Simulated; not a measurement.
# O4, a composed functional: a self-consistent calculation at fixed positions

Program: an electronic-structure code (development build), plane waves with its own PAW datasets. The cell is a known structure type with other elements put in, then strained and with its atoms displaced. It was generated, and needn't be a real material.

## Input

Lengths are in Å, energies in eV and positions fractional. Keys for the starting density, mixing and convergence are left out.

```yaml
crystal:
  lattice:
    - [-1.133389, 1.156619, 3.593001]
    - [2.443888, 0.019053, 2.44802]
    - [0.032551, 2.386285, -0.013499]
  atoms:
    - { symbol: O, position: [0.040495, 0.040002, 0.97519] }
    - { symbol: O, position: [0.012073, 0.546946, 0.523669] }
    - { symbol: O, position: [0.519818, 0.239365, 0.761352] }
    - { symbol: O, position: [0.529487, 0.680967, 0.235178] }
kpoints:
  mp_grid: { grid: [3, 4, 5], shift: [0, 0, 0] }
magnetization:
  spin_polarized: false
scf:
  occupations: { method: fermi_dirac }
hamiltonian:
  pseudopotentials: { kind: paw }
  xc: { preset: r2scan0, exx: 0.391 }
basis:
  ecutwfc: 500
```

## Result

The hybrid ran on the mesh above. Its free energy and density were then corrected to a 5×6×8 mesh, by adding the change that an r2SCAN run showed between the two meshes.

- Free energy: -2242.7896 eV per cell, -560.6974 eV per atom (its zero depends on the PAW datasets)
- Valence electrons: 24
- k-points at the start of the run: 31
- Spin: not polarised

Electrons near each atom are the smooth valence density's integral over a sphere (radii in Å: O 0.95). The spheres may overlap, only waves up to 11 Å⁻¹ are summed, and the values aren't ionic charges.

| Atom | Electrons |
|---|---|
| O 1 | 5.18 |
| O 2 | 5.18 |
| O 3 | 5.20 |
| O 4 | 5.19 |

Long-wave Fourier components of the smooth valence density, as its integral over the cell times exp(-iG·r), in electrons:

| h k l | d, Å | Re | Im |
|---|---|---|---|
| 1 0 0 | 3.356 | 0.02 | -0.10 |
| 1 1 0 | 3.077 | 1.04 | -0.35 |
| 0 1 0 | 3.072 | -1.41 | -0.24 |
| 0 0 1 | 2.267 | 0.49 | 0.93 |
| 1 0 1 | 2.229 | -0.24 | 0.43 |
| 1 1 1 | 1.974 | -0.50 | -2.84 |
| 0 1 -1 | 1.954 | -0.02 | -2.77 |
| 2 1 0 | 1.880 | -1.09 | -0.66 |
| 1 -1 0 | 1.877 | 1.07 | -1.02 |
| 1 2 0 | 1.730 | 7.57 | -1.53 |
| 0 1 1 | 1.718 | 8.28 | -0.04 |
| 1 1 -1 | 1.706 | 8.25 | -1.46 |
| 2 1 1 | 1.686 | 7.81 | -2.63 |
| 2 0 0 | 1.678 | 8.17 | -2.71 |

This state isn't known to be the ground state.
